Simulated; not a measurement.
# NaScO2, HSE06: a self-consistent calculation at fixed positions

Program: an electronic-structure code (development build), plane waves with its own PAW datasets. The cell is strained, with displaced atoms. It was generated, and needn't be a real material.

## Input

Lengths are in Å, energies in eV and positions fractional. Keys for the starting density, mixing and convergence are left out.

```yaml
crystal:
  lattice:
    - [3.139266, -0.016963, -0.047896]
    - [-1.584324, 2.882919, 0.062484]
    - [-0.072251, -1.840063, 5.579988]
  atoms:
    - { symbol: Na, position: [0.534313, 0.088099, 0.531173] }
    - { symbol: Sc, position: [0.066522, 0.009338, 0.020793] }
    - { symbol: O, position: [0.251691, 0.564091, 0.776482] }
    - { symbol: O, position: [0.771352, 0.454019, 0.204449] }
kpoints:
  mp_grid: { grid: [4, 4, 2], shift: [0, 0, 0] }
magnetization:
  spin_polarized: false
scf:
  occupations: { method: fermi_dirac }
hamiltonian:
  pseudopotentials: { kind: paw }
  xc: hse06
basis:
  ecutwfc: 420
```

## Result

The hybrid ran on the mesh above. Its free energy and density were then corrected to a 7×7×3 mesh, by adding the change that a PBE run showed between the two meshes.

- Free energy: -4763.1977 eV per cell, -1190.7994 eV per atom (its zero depends on the PAW datasets)
- Valence electrons: 32
- k-points at the start of the run: 20
- Spin: not polarised

Electrons near each atom are the smooth valence density's integral over a sphere (radii in Å: Na 1.40, Sc 1.40, O 0.95). The spheres may overlap, only waves up to 11 Å⁻¹ are summed, and the values aren't ionic charges.

| Atom | Electrons |
|---|---|
| Na 1 | 8.46 |
| Sc 2 | 9.79 |
| O 3 | 5.69 |
| O 4 | 5.74 |

Long-wave Fourier components of the smooth valence density, as the integral over the cell of the density times exp(-iG·r), in electrons:

| h k l | d, Å | Re | Im |
|---|---|---|---|
| 0 0 1 | 5.602 | 3.54 | 0.62 |
| 0 1 -1 | 2.820 | 0.86 | 2.58 |
| 0 0 2 | 2.801 | 3.88 | -4.97 |
| 1 -1 0 | 2.746 | -4.14 | -4.13 |
| 0 1 0 | 2.741 | 3.12 | -3.26 |
| 1 0 0 | 2.701 | -0.53 | -0.97 |
| 1 0 -1 | 2.618 | 3.73 | -0.65 |
| 1 -1 1 | 2.597 | 2.97 | -2.07 |
| 1 -1 -1 | 2.353 | 15.9 | 1.46 |
| 0 1 -2 | 2.343 | 18.0 | -1.26 |
| 1 0 1 | 2.283 | 16.6 | -4.90 |
| 0 1 1 | 2.214 | -3.43 | 3.04 |
| 1 0 -2 | 2.139 | -4.35 | -1.07 |
| 1 -1 2 | 2.096 | -2.31 | -2.27 |

This state isn't known to be the ground state.
